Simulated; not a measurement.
# SBi2Te2, PBE0 with spin-orbit coupling: a self-consistent calculation at fixed positions

Program: an electronic-structure code (development build), plane waves with its own PAW datasets. The cell matches entry 1011150 of the Crystallography Open Database, at 1.039 times its volume per atom.

## Input

Lengths are in Å, energies in eV and positions fractional. Keys for the starting density, mixing and convergence are left out.

```yaml
crystal:
  lattice:
    - [0.915386, -4.275353, 0.0]
    - [0.915386, -2.03968, -3.757445]
    - [9.526435, 4.275353, 0.0]
  atoms:
    - { symbol: S, position: [0.0, 0.0, 0.0] }
    - { symbol: Bi, position: [0.784, 0.608, 0.176] }
    - { symbol: Bi, position: [0.216, 0.392, 0.824] }
    - { symbol: Te, position: [0.576, 0.212, 0.364] }
    - { symbol: Te, position: [0.424, 0.788, 0.636] }
kpoints:
  mp_grid: { grid: [3, 3, 1], shift: [0, 0, 0] }
magnetization:
  noncollinear: true
  spin_orbit: true
scf:
  occupations: { method: fermi_dirac, width: 0.0643 }
hamiltonian:
  pseudopotentials: { kind: paw_fr }
  xc: pbe0
basis:
  ecutwfc: 420
```

## Result

The hybrid ran on the mesh above. Its free energy and density were then corrected to a 5×5×2 mesh, by adding the change that a PBE run showed between the two meshes.

- Free energy: -39685.3622 eV per cell, -7937.0724 eV per atom (its zero depends on the PAW datasets)
- Valence electrons: 68
- k-points at the start of the run: 4
- Spin: spinor wavefunctions, with every site's spin moment under 0.01 μB

Electrons near each atom are the smooth valence density's integral over a sphere (radii in Å: S 1.32, Bi 1.40, Te 1.40). The spheres may overlap, only waves up to 11 Å⁻¹ are summed, and the values aren't ionic charges.

| Atom | Electrons |
|---|---|
| S 1 | 5.16 |
| Bi 2 | 12.61 |
| Bi 3 | 12.61 |
| Te 4 | 13.97 |
| Te 5 | 13.97 |

Long-wave Fourier components of the smooth valence density, as its integral over the cell times exp(-iG·r), in electrons:

| h k l | d, Å | Re | Im |
|---|---|---|---|
| 0 0 1 | 10.132 | -1.74 | 0.00 |
| 0 0 2 | 5.066 | -12.8 | 0.00 |
| 1 0 -1 | 3.757 | -6.12 | 0.00 |
| 0 1 0 | 3.757 | -6.12 | 0.00 |
| 1 1 0 | 3.757 | -6.12 | 0.00 |
| 1 0 0 | 3.674 | -11.9 | 0.00 |
| 0 1 1 | 3.674 | -11.9 | 0.00 |
| 1 1 -1 | 3.674 | -11.9 | 0.00 |
| 1 0 -2 | 3.389 | -0.90 | 0.00 |
| 1 1 1 | 3.389 | -0.91 | 0.00 |
| 0 1 -1 | 3.389 | -0.91 | 0.00 |
| 0 0 3 | 3.377 | 3.21 | 0.00 |
| 0 1 2 | 3.214 | 37.6 | 0.00 |
| 1 0 1 | 3.214 | 37.6 | 0.00 |

This state isn't known to be the ground state.
